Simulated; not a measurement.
# K2Li2S2O8, a composed functional: a self-consistent calculation at fixed positions

Program: an electronic-structure code (development build), plane waves with its own PAW datasets. The cell is a slab in vacuum. It was generated, and needn't be a real material.

## Input

Lengths are in Å, energies in eV and positions fractional. Keys for the starting density, mixing and convergence are left out.

```yaml
crystal:
  lattice:
    - [10.042659, 0.0, 0.0]
    - [1.363465, -5.021793, 0.0]
    - [0.0, 0.0, 12.794354]
  atoms:
    - { symbol: K, position: [0.975718, 0.96685, 0.029746] }
    - { symbol: K, position: [0.36608, 0.787162, 0.179987] }
    - { symbol: Li, position: [0.300707, 0.297235, 0.021303] }
    - { symbol: Li, position: [0.755828, 0.572255, 0.070579] }
    - { symbol: S, position: [0.599268, 0.159701, 0.146749] }
    - { symbol: S, position: [0.070097, 0.42965, 0.19997] }
    - { symbol: O, position: [0.473648, 0.218711, 0.086949] }
    - { symbol: O, position: [0.93967, 0.47709, 0.145112] }
    - { symbol: O, position: [0.586114, 0.05178, 0.242786] }
    - { symbol: O, position: [0.054625, 0.583042, 0.291396] }
    - { symbol: O, position: [0.651589, 0.393614, 0.155933] }
    - { symbol: O, position: [0.179869, 0.471656, 0.132335] }
    - { symbol: O, position: [0.705709, 0.961992, 0.083657] }
    - { symbol: O, position: [0.110114, 0.154386, 0.22215] }
kpoints:
  mp_grid: { grid: [2, 4, 1], shift: [0.5, 0.5, 0.0] }
magnetization:
  spin_polarized: false
scf:
  occupations: { method: fermi_dirac }
  lower_state_search: "off"
hamiltonian:
  pseudopotentials: { kind: paw }
  xc: { exchange: r2scan, correlation: pbe }
basis:
  ecutwfc: 500
```

## Result

- Free energy: -9858.0254 eV per cell, -704.1447 eV per atom (its zero depends on the PAW datasets)
- Energy extrapolated to zero smearing: -9858.0253 eV per cell
- Valence electrons: 84
- k-points at the start of the run: 4
- Spin: not polarised

Electrons near each atom are the smooth valence density's integral over a sphere (radii in Å: K 1.40, Li 1.40, S 1.32, O 0.95). The spheres may overlap, only waves up to 11 Å⁻¹ are summed, and the values aren't ionic charges.

| Atom | Electrons |
|---|---|
| K 1 | 7.80 |
| K 2 | 7.80 |
| Li 3 | 3.01 |
| Li 4 | 3.15 |
| S 5 | 10.98 |
| S 6 | 11.21 |
| O 7 | 6.09 |
| O 8 | 6.05 |
| O 9 | 6.13 |
| O 10 | 6.07 |
| O 11 | 6.05 |
| O 12 | 6.05 |
| O 13 | 5.98 |
| O 14 | 6.10 |

Long-wave Fourier components of the smooth valence density, as its integral over the cell times exp(-iG·r), in electrons:

| h k l | d, Å | Re | Im |
|---|---|---|---|
| 0 0 1 | 12.794 | 43.1 | -59.2 |
| 1 0 0 | 9.692 | 4.67 | 0.05 |
| 1 0 1 | 7.726 | -3.11 | 2.10 |
| 1 0 -1 | 7.726 | 1.91 | 6.55 |
| 0 0 2 | 6.397 | -13.9 | -45.2 |
| 1 0 2 | 5.339 | 2.88 | 12.9 |
| 1 0 -2 | 5.339 | -4.56 | 1.58 |
| 1 1 0 | 5.029 | -11.5 | 13.4 |
| 0 1 0 | 5.022 | -0.99 | -11.0 |
| 2 0 0 | 4.846 | 12.7 | -17.3 |
| 1 1 1 | 4.681 | 4.05 | 20.2 |
| 1 1 -1 | 4.681 | -6.96 | -2.06 |
| 0 1 1 | 4.675 | -4.63 | -2.63 |
| 0 1 -1 | 4.675 | 10.7 | -12.5 |

This state isn't known to be the ground state.
